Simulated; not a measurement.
# TbRu3B2, a composed functional: a self-consistent calculation at fixed positions

Program: an electronic-structure code (development build), plane waves with its own PAW datasets. The cell is a known structure type with other elements put in, at an estimated volume. It was generated, and needn't be a real material.

## Input

Lengths are in Å, energies in eV and positions fractional. Keys for the starting density, mixing and convergence are left out.

```yaml
crystal:
  lattice:
    - [5.48715694, 0.0, 0.0]
    - [-2.74357847, 4.75201757, 0.0]
    - [0.0, 0.0, 3.01218372]
  atoms:
    - { symbol: Tb, position: [0.0, 0.0, 0.0] }
    - { symbol: Ru, position: [0.5, 0.0, 0.5] }
    - { symbol: Ru, position: [0.5, 0.5, 0.5] }
    - { symbol: Ru, position: [0.0, 0.5, 0.5] }
    - { symbol: B, position: [0.3333, 0.6667, 0.0] }
    - { symbol: B, position: [0.6666, 0.3333, 0.0] }
kpoints:
  mp_grid: { grid: [4, 4, 6], shift: [0.0, 0.0, 0.5] }
magnetization:
  spin_polarized: false
scf:
  occupations: { method: cold, width: 0.1307 }
  lower_state_search: "off"
hamiltonian:
  pseudopotentials: { kind: paw }
  xc: { exchange: { pbe: 0.4, slater: 0.6 }, correlation: pbe }
basis:
  ecutwfc: 420
```

## Result

- Free energy: -27401.6297 eV per cell, -4566.9383 eV per atom (its zero depends on the PAW datasets)
- Energy extrapolated to zero smearing: -27401.6095 eV per cell
- Valence electrons: 73
- k-points at the start of the run: 21
- Spin: not polarised

Electrons near each atom are the smooth valence density's integral over a sphere (radii in Å: Tb 1.40, Ru 1.40, B 1.15). The spheres may overlap, only waves up to 11 Å⁻¹ are summed, and the values aren't ionic charges.

| Atom | Electrons |
|---|---|
| Tb 1 | 16.97 |
| Ru 2 | 15.50 |
| Ru 3 | 15.50 |
| Ru 4 | 15.50 |
| B 5 | 3.16 |
| B 6 | 3.16 |

Long-wave Fourier components of the smooth valence density, as its integral over the cell times exp(-iG·r), in electrons:

| h k l | d, Å | Re | Im |
|---|---|---|---|
| 0 1 0 | 4.752 | 0.09 | 0.00 |
| 1 0 0 | 4.752 | 0.09 | 0.00 |
| 1 -1 0 | 4.752 | 0.09 | 0.00 |
| 0 0 1 | 3.012 | -14.5 | 0.00 |
| 1 1 0 | 2.744 | 4.13 | 0.00 |
| 1 -2 0 | 2.744 | 4.13 | 0.00 |
| 2 -1 0 | 2.744 | 4.13 | 0.00 |
| 0 1 1 | 2.544 | 17.1 | 0.00 |
| 0 1 -1 | 2.544 | 17.1 | 0.00 |
| 1 0 1 | 2.544 | 17.1 | 0.00 |
| 1 0 -1 | 2.544 | 17.1 | 0.00 |
| 1 -1 1 | 2.544 | 17.1 | 0.00 |
| 1 -1 -1 | 2.544 | 17.1 | 0.00 |
| 0 2 0 | 2.376 | 30.7 | 0.00 |

This state isn't known to be the ground state.
